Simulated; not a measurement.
# O6Cu3LuBa2, PBE: a self-consistent calculation at fixed positions

Program: an electronic-structure code (development build), plane waves with its own PAW datasets. The cell is a slab in vacuum. It was generated, and needn't be a real material.

## Input

Lengths are in Å, energies in eV and positions fractional. Keys for the starting density, mixing and convergence are left out.

```yaml
crystal:
  lattice:
    - [12.235209, 0.0, 0.0]
    - [-0.011557, -5.587874, 0.0]
    - [0.0, 0.0, 11.418087]
  atoms:
    - { symbol: O, position: [0.159959, 0.363079, 0.172408] }
    - { symbol: O, position: [0.842107, 0.385794, 0.187168] }
    - { symbol: Cu, position: [0.36117, 0.376246, 0.188111] }
    - { symbol: Cu, position: [0.62594, 0.367699, 0.175363] }
    - { symbol: Lu, position: [0.495005, 0.887724, 0.190965] }
    - { symbol: Ba, position: [0.195482, 0.87296, 0.184007] }
    - { symbol: Ba, position: [0.80704, 0.873636, 0.174654] }
    - { symbol: Cu, position: [0.997814, 0.396929, 0.183187] }
    - { symbol: O, position: [0.378688, 0.6028, 0.056618] }
    - { symbol: O, position: [0.385191, 0.141018, 0.061197] }
    - { symbol: O, position: [0.616614, 0.632883, 0.076661] }
    - { symbol: O, position: [0.6125, 0.134919, 0.04527] }
kpoints:
  mp_grid: { grid: [2, 3, 1], shift: [0.5, 0.5, 0.0] }
magnetization:
  spin_polarized: false
scf:
  occupations: { method: fermi_dirac }
  lower_state_search: "off"
hamiltonian:
  pseudopotentials: { kind: paw }
  xc: pbe
basis:
  ecutwfc: 420
```

## Result

- Free energy: -49903.0854 eV per cell, -4158.5905 eV per atom (its zero depends on the PAW datasets)
- Energy extrapolated to zero smearing: -49902.8950 eV per cell
- Valence electrons: 138
- k-points at the start of the run: 3
- Spin: not polarised

Electrons near each atom are the smooth valence density's integral over a sphere (radii in Å: O 0.95, Cu 1.40, Lu 1.40, Ba 1.40). The spheres may overlap, only waves up to 11 Å⁻¹ are summed, and the values aren't ionic charges.

| Atom | Electrons |
|---|---|
| O 1 | 5.46 |
| O 2 | 5.49 |
| Cu 3 | 18.45 |
| Cu 4 | 18.59 |
| Lu 5 | 22.65 |
| Ba 6 | 7.29 |
| Ba 7 | 7.30 |
| Cu 8 | 18.55 |
| O 9 | 5.35 |
| O 10 | 5.37 |
| O 11 | 5.44 |
| O 12 | 5.34 |

Long-wave Fourier components of the smooth valence density, as its integral over the cell times exp(-iG·r), in electrons:

| h k l | d, Å | Re | Im |
|---|---|---|---|
| 1 0 0 | 12.235 | -35.8 | -1.82 |
| 0 0 1 | 11.418 | 67.0 | -109 |
| 1 0 1 | 8.348 | -24.5 | 22.7 |
| 1 0 -1 | 8.348 | -20.8 | -22.5 |
| 2 0 0 | 6.118 | 23.0 | 1.93 |
| 0 0 2 | 5.709 | -50.2 | -89.0 |
| 0 1 0 | 5.588 | -21.3 | -21.2 |
| 2 0 1 | 5.392 | 11.6 | -20.8 |
| 2 0 -1 | 5.392 | 7.08 | 19.5 |
| 1 0 2 | 5.174 | 0.53 | 24.1 |
| 1 0 -2 | 5.174 | 0.25 | -20.0 |
| 1 -1 0 | 5.087 | -14.0 | 8.48 |
| 1 1 0 | 5.079 | -15.4 | -7.30 |
| 0 1 1 | 5.019 | -27.4 | 9.06 |

This state isn't known to be the ground state.
